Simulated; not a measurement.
# Mo2P8, r2SCAN: a self-consistent calculation at fixed positions

Program: an electronic-structure code (development build), plane waves with its own PAW datasets. The cell is strained, with displaced atoms. It was generated, and needn't be a real material.

## Input

Lengths are in Å, energies in eV and positions fractional. Keys for the starting density, mixing and convergence are left out.

```yaml
crystal:
  lattice:
    - [5.373663, 0.048293, 0.019532]
    - [2.636208, -5.601998, 0.02116]
    - [2.054921, 0.029789, -5.50516]
  atoms:
    - { symbol: Mo, position: [0.052274, 0.903603, 0.753316] }
    - { symbol: Mo, position: [0.967909, 0.102017, 0.222461] }
    - { symbol: P, position: [0.37629, 0.843222, 0.30841] }
    - { symbol: P, position: [0.812679, 0.82709, 0.149944] }
    - { symbol: P, position: [0.639585, 0.180689, 0.671598] }
    - { symbol: P, position: [0.22494, 0.172, 0.793945] }
    - { symbol: P, position: [0.512027, 0.545423, 0.782413] }
    - { symbol: P, position: [0.931076, 0.539824, 0.688119] }
    - { symbol: P, position: [0.504161, 0.459215, 0.164641] }
    - { symbol: P, position: [0.032511, 0.440283, 0.294977] }
kpoints:
  mp_grid: { grid: [4, 3, 3], shift: [0.0, 0.5, 0.0] }
magnetization:
  spin_polarized: false
scf:
  occupations: { method: fermi_dirac, width: 0.0205 }
  lower_state_search: "off"
hamiltonian:
  pseudopotentials: { kind: paw }
  xc: r2scan
basis:
  ecutwfc: 500
```

## Result

- Free energy: -16011.0132 eV per cell, -1601.1013 eV per atom (its zero depends on the PAW datasets)
- Energy extrapolated to zero smearing: -16011.0127 eV per cell
- Valence electrons: 68
- k-points at the start of the run: 19
- Spin: not polarised

Electrons near each atom are the smooth valence density's integral over a sphere (radii in Å: Mo 1.40, P 1.39). The spheres may overlap, only waves up to 11 Å⁻¹ are summed, and the values aren't ionic charges.

| Atom | Electrons |
|---|---|
| Mo 1 | 13.02 |
| Mo 2 | 13.02 |
| P 3 | 4.92 |
| P 4 | 5.05 |
| P 5 | 5.07 |
| P 6 | 5.06 |
| P 7 | 5.04 |
| P 8 | 4.85 |
| P 9 | 4.65 |
| P 10 | 4.72 |

Long-wave Fourier components of the smooth valence density, as its integral over the cell times exp(-iG·r), in electrons:

| h k l | d, Å | Re | Im |
|---|---|---|---|
| 0 1 0 | 5.625 | 12.0 | -0.93 |
| 0 0 1 | 5.513 | 2.58 | 0.80 |
| 1 0 0 | 4.627 | 17.8 | -0.28 |
| 1 1 0 | 4.574 | 17.1 | -2.84 |
| 1 0 1 | 4.281 | 4.96 | -0.47 |
| 1 1 1 | 4.229 | -3.73 | 1.31 |
| 0 1 -1 | 3.945 | 7.08 | 0.21 |
| 0 1 1 | 3.929 | -4.29 | -0.12 |
| 1 0 -1 | 3.091 | -2.99 | 1.02 |
| 1 1 -1 | 3.079 | 7.68 | -0.54 |
| 1 -1 0 | 3.031 | 10.4 | -1.26 |
| 1 2 0 | 2.987 | 8.74 | -0.17 |
| 1 -1 1 | 2.931 | 19.7 | 1.00 |
| 1 2 1 | 2.881 | -18.0 | 0.22 |

This state isn't known to be the ground state.
